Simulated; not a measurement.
# Co5Ho, a composed functional: a self-consistent calculation at fixed positions

Program: an electronic-structure code (development build), plane waves with its own PAW datasets. The cell is a slab in vacuum. It was generated, and needn't be a real material.

## Input

Lengths are in Å, energies in eV and positions fractional. Keys for the starting density, mixing and convergence are left out.

```yaml
crystal:
  lattice:
    - [6.309164, 0.0, 0.0]
    - [-1.891096, -4.500214, 0.0]
    - [0.0, 0.0, 18.96683912]
  atoms:
    - { symbol: Co, position: [0.099039, 0.792218, 0.54999871] }
    - { symbol: Co, position: [0.098248, 0.309099, 0.54800804] }
    - { symbol: Co, position: [0.846605, 0.433355, 0.47466194] }
    - { symbol: Ho, position: [0.594842, 0.804062, 0.55184942] }
    - { symbol: Co, position: [0.267983, 0.643913, 0.44815058] }
    - { symbol: Co, position: [0.423873, 0.212698, 0.49742628] }
kpoints:
  mp_grid: { grid: [3, 4, 1], shift: [0.0, 0.0, 0.0] }
magnetization:
  spin_polarized: false
scf:
  occupations: { method: fermi_dirac }
  lower_state_search: "off"
hamiltonian:
  pseudopotentials: { kind: paw }
  xc: { exchange: { b88: 0.12, slater: 0.88 }, correlation: lda }
efield:
  axis: 3
  dipole_correction: true
basis:
  ecutwfc: 420
```

## Result

- Free energy: -36500.7900 eV per cell, -6083.4650 eV per atom (its zero depends on the PAW datasets)
- Energy extrapolated to zero smearing: -36500.1175 eV per cell
- Valence electrons: 106
- k-points at the start of the run: 7
- Spin: not polarised

Electrons near each atom are the smooth valence density's integral over a sphere (radii in Å: Co 1.39, Ho 1.40). The spheres may overlap, only waves up to 11 Å⁻¹ are summed, and the values aren't ionic charges.

| Atom | Electrons |
|---|---|
| Co 1 | 16.53 |
| Co 2 | 16.52 |
| Co 3 | 16.40 |
| Ho 4 | 18.94 |
| Co 5 | 16.32 |
| Co 6 | 16.43 |

Long-wave Fourier components of the smooth valence density, as its integral over the cell times exp(-iG·r), in electrons:

| h k l | d, Å | Re | Im |
|---|---|---|---|
| 0 0 1 | 18.967 | -101 | 8.47 |
| 0 0 2 | 9.483 | 87.8 | -15.3 |
| 0 0 3 | 6.322 | -68.1 | 19.5 |
| 1 0 0 | 5.816 | 3.69 | -17.8 |
| 1 0 1 | 5.561 | -3.94 | 19.0 |
| 1 0 -1 | 5.561 | -2.55 | 14.4 |
| 1 0 2 | 4.958 | 3.07 | -17.9 |
| 1 0 -2 | 4.958 | 0.88 | -9.33 |
| 0 0 4 | 4.742 | 45.6 | -20.6 |
| 1 -1 0 | 4.502 | -16.7 | 4.98 |
| 0 1 0 | 4.500 | -14.9 | 7.39 |
| 1 -1 1 | 4.380 | 12.9 | 2.25 |
| 1 -1 -1 | 4.380 | 19.3 | -9.64 |
| 0 1 1 | 4.379 | 11.7 | 0.27 |

This state isn't known to be the ground state.
